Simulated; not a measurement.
# Sr2Cu3O4Cl2, PBE: a self-consistent calculation at fixed positions

Program: an electronic-structure code (development build), plane waves with its own PAW datasets. The cell is a known structure type with other elements put in, at an estimated volume. It was generated, and needn't be a real material.

## Input

Lengths are in Å, energies in eV and positions fractional. Keys for the starting density, mixing and convergence are left out.

```yaml
crystal:
  lattice:
    - [0.0, 5.416072, 0.0]
    - [5.416072, 0.0, 0.0]
    - [2.708036, 2.708036, -6.777698]
  atoms:
    - { symbol: Sr, position: [0.36, 0.36, 0.28] }
    - { symbol: Sr, position: [0.64, 0.64, 0.72] }
    - { symbol: Cu, position: [0.5, 0.0, 0.0] }
    - { symbol: Cu, position: [0.0, 0.5, 0.0] }
    - { symbol: Cu, position: [0.0, 0.0, 0.0] }
    - { symbol: O, position: [0.25, 0.25, 0.0] }
    - { symbol: O, position: [0.25, 0.75, 0.0] }
    - { symbol: O, position: [0.75, 0.75, 0.0] }
    - { symbol: O, position: [0.75, 0.25, 0.0] }
    - { symbol: Cl, position: [0.75, 0.25, 0.5] }
    - { symbol: Cl, position: [0.25, 0.75, 0.5] }
kpoints:
  mp_grid: { grid: [4, 4, 3], shift: [0.0, 0.0, 0.5] }
magnetization:
  spin_polarized: false
scf:
  occupations: { method: fermi_dirac }
  lower_state_search: "off"
hamiltonian:
  pseudopotentials: { kind: paw }
  xc: pbe
basis:
  ecutwfc: 420
```

## Result

- Free energy: -31399.3443 eV per cell, -2854.4858 eV per atom (its zero depends on the PAW datasets)
- Energy extrapolated to zero smearing: -31399.2807 eV per cell
- Valence electrons: 115
- k-points at the start of the run: 17
- Spin: not polarised

Electrons near each atom are the smooth valence density's integral over a sphere (radii in Å: Sr 1.40, Cu 1.40, O 0.95, Cl 1.28). The spheres may overlap, only waves up to 11 Å⁻¹ are summed, and the values aren't ionic charges.

| Atom | Electrons |
|---|---|
| Sr 1 | 7.97 |
| Sr 2 | 7.97 |
| Cu 3 | 19.32 |
| Cu 4 | 19.32 |
| Cu 5 | 19.33 |
| O 6 | 5.68 |
| O 7 | 5.68 |
| O 8 | 5.68 |
| O 9 | 5.68 |
| Cl 10 | 6.23 |
| Cl 11 | 6.23 |

Long-wave Fourier components of the smooth valence density, as its integral over the cell times exp(-iG·r), in electrons:

| h k l | d, Å | Re | Im |
|---|---|---|---|
| 0 0 1 | 6.778 | 61.0 | 0.00 |
| 0 1 0 | 5.029 | 7.84 | 0.00 |
| 0 1 1 | 5.029 | 7.84 | 0.00 |
| 1 0 0 | 5.029 | 7.84 | 0.00 |
| 1 0 1 | 5.029 | 7.84 | 0.00 |
| 1 1 1 | 3.830 | -13.5 | 0.00 |
| 1 -1 0 | 3.830 | -13.5 | 0.00 |
| 0 1 2 | 3.470 | 24.7 | 0.00 |
| 0 1 -1 | 3.470 | 24.7 | 0.00 |
| 1 0 2 | 3.470 | 24.7 | 0.00 |
| 1 0 -1 | 3.470 | 24.7 | 0.00 |
| 0 0 2 | 3.389 | 63.1 | 0.00 |
| 1 1 0 | 3.334 | -8.88 | 0.00 |
| 1 1 2 | 3.334 | -8.88 | 0.00 |

This state isn't known to be the ground state.
